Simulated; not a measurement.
# NbO6Ba2Tb, a composed functional: a self-consistent calculation at fixed positions

Program: an electronic-structure code (development build), plane waves with its own PAW datasets. The cell is a slab in vacuum. It was generated, and needn't be a real material.

## Input

Lengths are in Å, energies in eV and positions fractional. Keys for the starting density, mixing and convergence are left out.

```yaml
crystal:
  lattice:
    - [6.076189, 0.0, 0.0]
    - [3.039222, 5.267972, 0.0]
    - [0.0, 0.0, 14.965898]
  atoms:
    - { symbol: Nb, position: [0.190294, 0.210318, 0.301035] }
    - { symbol: O, position: [0.049424, 0.069737, 0.229069] }
    - { symbol: O, position: [0.466728, 0.08196, 0.20867] }
    - { symbol: O, position: [0.778593, 0.576529, 0.026647] }
    - { symbol: O, position: [0.243287, 0.697337, 0.026492] }
    - { symbol: Ba, position: [0.20105, 0.199912, 0.044823] }
    - { symbol: Ba, position: [0.492811, 0.546883, 0.202935] }
    - { symbol: O, position: [0.044096, 0.498795, 0.224328] }
    - { symbol: O, position: [0.69981, 0.214633, 0.032497] }
    - { symbol: Tb, position: [0.819052, 0.928195, 0.149514] }
kpoints:
  mp_grid: { grid: [4, 4, 1], shift: [0.0, 0.5, 0.0] }
magnetization:
  spin_polarized: false
scf:
  occupations: { method: fermi_dirac, width: 0.0897 }
  lower_state_search: "off"
hamiltonian:
  pseudopotentials: { kind: paw }
  xc:
    exchange: { pbe: { weight: 1.0, kappa: 0.545, mu: 0.2073 } }
    correlation: lyp
basis:
  ecutwfc: 420
```

## Result

- Free energy: -29689.7700 eV per cell, -2968.9770 eV per atom (its zero depends on the PAW datasets)
- Energy extrapolated to zero smearing: -29689.3550 eV per cell
- Valence electrons: 88
- k-points at the start of the run: 8
- Spin: not polarised

Electrons near each atom are the smooth valence density's integral over a sphere (radii in Å: Nb 1.40, O 0.95, Ba 1.40, Tb 1.40). The spheres may overlap, only waves up to 11 Å⁻¹ are summed, and the values aren't ionic charges.

| Atom | Electrons |
|---|---|
| Nb 1 | 11.85 |
| O 2 | 5.72 |
| O 3 | 5.72 |
| O 4 | 5.33 |
| O 5 | 5.30 |
| Ba 6 | 7.34 |
| Ba 7 | 7.33 |
| O 8 | 5.64 |
| O 9 | 5.37 |
| Tb 10 | 17.01 |

Long-wave Fourier components of the smooth valence density, as its integral over the cell times exp(-iG·r), in electrons:

| h k l | d, Å | Re | Im |
|---|---|---|---|
| 0 0 1 | 14.966 | 39.9 | -59.0 |
| 0 0 2 | 7.483 | -13.6 | -30.7 |
| 0 1 0 | 5.268 | 10.9 | -9.83 |
| 1 1 0 | 5.264 | -7.30 | 4.23 |
| 1 0 0 | 5.263 | 10.4 | -0.76 |
| 0 0 3 | 4.989 | -1.62 | 5.43 |
| 0 1 1 | 4.969 | -5.37 | -8.35 |
| 0 1 -1 | 4.969 | 11.3 | 14.6 |
| 1 1 1 | 4.966 | 7.97 | 15.9 |
| 1 1 -1 | 4.966 | 0.05 | -1.00 |
| 1 0 1 | 4.965 | -0.30 | 1.30 |
| 1 0 -1 | 4.965 | 4.87 | 17.6 |
| 0 1 2 | 4.308 | -0.94 | -3.10 |
| 0 1 -2 | 4.308 | -16.0 | 15.3 |

This state isn't known to be the ground state.
